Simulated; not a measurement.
# Ag8Te4, r2SCAN: a self-consistent calculation at fixed positions

Program: an electronic-structure code (development build), plane waves with its own PAW datasets. The cell is a known structure type with other elements put in, at an estimated volume. It was generated, and needn't be a real material.

## Input

Lengths are in Å, energies in eV and positions fractional. Keys for the starting density, mixing and convergence are left out.

```yaml
crystal:
  lattice:
    - [7.410357, 0.0, 0.0]
    - [0.0, 8.251249, 0.0]
    - [0.0, 0.0, 4.551326]
  atoms:
    - { symbol: Ag, position: [0.393, 0.0, 0.0] }
    - { symbol: Ag, position: [0.607, 0.0, 0.5] }
    - { symbol: Ag, position: [0.378, 0.5, 0.0] }
    - { symbol: Ag, position: [0.622, 0.5, 0.5] }
    - { symbol: Ag, position: [0.121, 0.225, 0.022] }
    - { symbol: Ag, position: [0.879, 0.775, 0.522] }
    - { symbol: Ag, position: [0.121, 0.775, 0.978] }
    - { symbol: Ag, position: [0.879, 0.225, 0.478] }
    - { symbol: Te, position: [0.298, 0.275, 0.522] }
    - { symbol: Te, position: [0.702, 0.725, 0.022] }
    - { symbol: Te, position: [0.298, 0.725, 0.478] }
    - { symbol: Te, position: [0.702, 0.275, 0.978] }
kpoints:
  mp_grid: { grid: [3, 2, 4], shift: [0.5, 0.0, 0.5] }
magnetization:
  spin_polarized: false
scf:
  occupations: { method: gaussian, width: 0.1125 }
  lower_state_search: "off"
hamiltonian:
  pseudopotentials: { kind: paw }
  xc: r2scan
basis:
  ecutwfc: 500
```

## Result

- Free energy: -88809.3175 eV per cell, -7400.7765 eV per atom (its zero depends on the PAW datasets)
- Energy extrapolated to zero smearing: -88809.3040 eV per cell
- Valence electrons: 216
- k-points at the start of the run: 8
- Spin: not polarised

Electrons near each atom are the smooth valence density's integral over a sphere (radii in Å: Ag 1.40, Te 1.40). The spheres may overlap, only waves up to 11 Å⁻¹ are summed, and the values aren't ionic charges.

| Atom | Electrons |
|---|---|
| Ag 1 | 18.01 |
| Ag 2 | 18.01 |
| Ag 3 | 18.05 |
| Ag 4 | 18.05 |
| Ag 5 | 18.15 |
| Ag 6 | 18.15 |
| Ag 7 | 18.15 |
| Ag 8 | 18.15 |
| Te 9 | 14.17 |
| Te 10 | 14.17 |
| Te 11 | 14.17 |
| Te 12 | 14.17 |

Long-wave Fourier components of the smooth valence density, as the integral over the cell of the density times exp(-iG·r), in electrons:

| h k l | d, Å | Re | Im |
|---|---|---|---|
| 0 1 0 | 8.251 | 2.02 | 0.00 |
| 1 0 0 | 7.410 | -19.0 | 0.00 |
| 1 1 0 | 5.513 | 7.90 | 0.00 |
| 1 -1 0 | 5.513 | 7.90 | 0.00 |
| 0 2 0 | 4.126 | -41.7 | 0.00 |
| 0 1 1 | 3.985 | -1.84 | 0.00 |
| 0 1 -1 | 3.985 | 1.84 | 0.00 |
| 1 0 1 | 3.878 | 0.00 | -35.8 |
| 1 0 -1 | 3.878 | 0.00 | -35.8 |
| 2 0 0 | 3.705 | -26.0 | 0.00 |
| 1 2 0 | 3.605 | -69.3 | 0.00 |
| 1 -2 0 | 3.605 | -69.3 | 0.00 |
| 1 1 1 | 3.510 | -7.22 | -10.3 |
| 1 1 -1 | 3.510 | 7.22 | -10.3 |

This state isn't known to be the ground state.
